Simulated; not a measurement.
# Ta2, r2SCAN: a self-consistent calculation at fixed positions

Program: an electronic-structure code (development build), plane waves with its own PAW datasets. The cell is a known structure type with other elements put in, at an estimated volume. It was generated, and needn't be a real material.

## Input

Lengths are in Å, energies in eV and positions fractional. Keys for the starting density, mixing and convergence are left out.

```yaml
crystal:
  lattice:
    - [3.368737, 0.0, 0.0]
    - [-1.684368, 2.917416, 0.0]
    - [0.0, 0.0, 5.472815]
  atoms:
    - { symbol: Ta, position: [0.33333, 0.66667, 0.25] }
    - { symbol: Ta, position: [0.66666, 0.33333, 0.75] }
kpoints:
  mp_grid: { grid: [6, 6, 4], shift: [0.0, 0.0, 0.5] }
magnetization:
  spin_polarized: false
scf:
  occupations: { method: fermi_dirac }
  lower_state_search: "off"
hamiltonian:
  pseudopotentials: { kind: paw }
  xc: r2scan
basis:
  ecutwfc: 500
```

## Result

- Free energy: -19885.4396 eV per cell, -9942.7198 eV per atom (its zero depends on the PAW datasets)
- Energy extrapolated to zero smearing: -19885.3738 eV per cell
- Valence electrons: 26
- k-points at the start of the run: 14
- Spin: not polarised

Electrons near each atom are the smooth valence density's integral over a sphere (radii in Å: Ta 1.40). The spheres may overlap, only waves up to 11 Å⁻¹ are summed, and the values aren't ionic charges.

| Atom | Electrons |
|---|---|
| Ta 1 | 10.65 |
| Ta 2 | 10.65 |

Long-wave Fourier components of the smooth valence density, as its integral over the cell times exp(-iG·r), in electrons:

| h k l | d, Å | Re | Im |
|---|---|---|---|
| 0 1 0 | 2.917 | -6.21 | 0.00 |
| 1 0 0 | 2.917 | -6.21 | 0.00 |
| 1 -1 0 | 2.917 | -6.21 | 0.00 |
| 0 0 2 | 2.736 | -11.3 | 0.00 |
| 0 1 1 | 2.575 | 9.02 | 0.00 |
| 0 1 -1 | 2.575 | -9.02 | 0.00 |
| 1 0 1 | 2.575 | -9.02 | 0.00 |
| 1 0 -1 | 2.575 | 9.02 | 0.00 |
| 1 -1 1 | 2.575 | 9.02 | 0.00 |
| 1 -1 -1 | 2.575 | -9.02 | 0.00 |
| 0 1 2 | 1.996 | 3.51 | 0.00 |
| 0 1 -2 | 1.996 | 3.51 | 0.00 |
| 1 0 2 | 1.996 | 3.51 | 0.00 |
| 1 0 -2 | 1.996 | 3.51 | 0.00 |

This state isn't known to be the ground state.
